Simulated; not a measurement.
# Sr2As2Zn2P2, RPBE: a self-consistent calculation at fixed positions

Program: an electronic-structure code (development build), plane waves with its own PAW datasets. The cell is a known structure type with other elements put in, then strained and with its atoms displaced. It was generated, and needn't be a real material.

## Input

Lengths are in Å, energies in eV and positions fractional. Keys for the starting density, mixing and convergence are left out.

```yaml
crystal:
  lattice:
    - [4.074806, -0.032537, -0.037359]
    - [-0.032537, 4.146116, 0.06436]
    - [-0.083506, 0.143859, 9.135717]
  atoms:
    - { symbol: Sr, position: [0.236234, 0.261695, 0.34348] }
    - { symbol: Sr, position: [0.748641, 0.749706, 0.654616] }
    - { symbol: As, position: [0.24897, 0.75724, 0.502958] }
    - { symbol: As, position: [0.747702, 0.270504, 0.495722] }
    - { symbol: Zn, position: [0.255849, 0.745462, 0.994626] }
    - { symbol: Zn, position: [0.742527, 0.241242, 0.995145] }
    - { symbol: P, position: [0.753615, 0.739832, 0.170017] }
    - { symbol: P, position: [0.218717, 0.238007, 0.850953] }
kpoints:
  mp_grid: { grid: [5, 4, 2], shift: [0.0, 0.5, 0.0] }
magnetization:
  spin_polarized: false
scf:
  occupations: { method: fermi_dirac }
  lower_state_search: "off"
hamiltonian:
  pseudopotentials: { kind: paw }
  xc: rpbe
basis:
  ecutwfc: 420
```

## Result

- Free energy: -24989.0195 eV per cell, -3123.6274 eV per atom (its zero depends on the PAW datasets)
- Energy extrapolated to zero smearing: -24988.9486 eV per cell
- Valence electrons: 84
- k-points at the start of the run: 20
- Spin: not polarised

Electrons near each atom are the smooth valence density's integral over a sphere (radii in Å: Sr 1.40, As 1.40, Zn 1.40, P 1.39). The spheres may overlap, only waves up to 11 Å⁻¹ are summed, and the values aren't ionic charges.

| Atom | Electrons |
|---|---|
| Sr 1 | 8.64 |
| Sr 2 | 8.65 |
| As 3 | 14.51 |
| As 4 | 14.51 |
| Zn 5 | 11.29 |
| Zn 6 | 11.31 |
| P 7 | 4.41 |
| P 8 | 4.55 |

Long-wave Fourier components of the smooth valence density, as its integral over the cell times exp(-iG·r), in electrons:

| h k l | d, Å | Re | Im |
|---|---|---|---|
| 0 0 1 | 9.131 | -11.0 | 0.22 |
| 0 0 2 | 4.566 | 37.0 | 1.76 |
| 0 1 0 | 4.144 | -1.18 | 0.09 |
| 1 0 0 | 4.074 | 0.24 | 0.05 |
| 0 1 1 | 3.819 | -4.36 | 0.29 |
| 1 0 -1 | 3.745 | 4.08 | -0.23 |
| 0 1 -1 | 3.730 | 7.26 | -1.16 |
| 1 0 1 | 3.696 | -5.24 | -0.44 |
| 0 1 2 | 3.117 | 13.0 | -0.40 |
| 1 0 -2 | 3.067 | -12.4 | -1.04 |
| 0 0 3 | 3.044 | 2.50 | 2.29 |
| 0 1 -2 | 3.022 | -13.3 | -0.09 |
| 1 0 2 | 3.013 | 9.98 | 0.33 |
| 1 -1 0 | 2.928 | -24.1 | -0.51 |

This state isn't known to be the ground state.
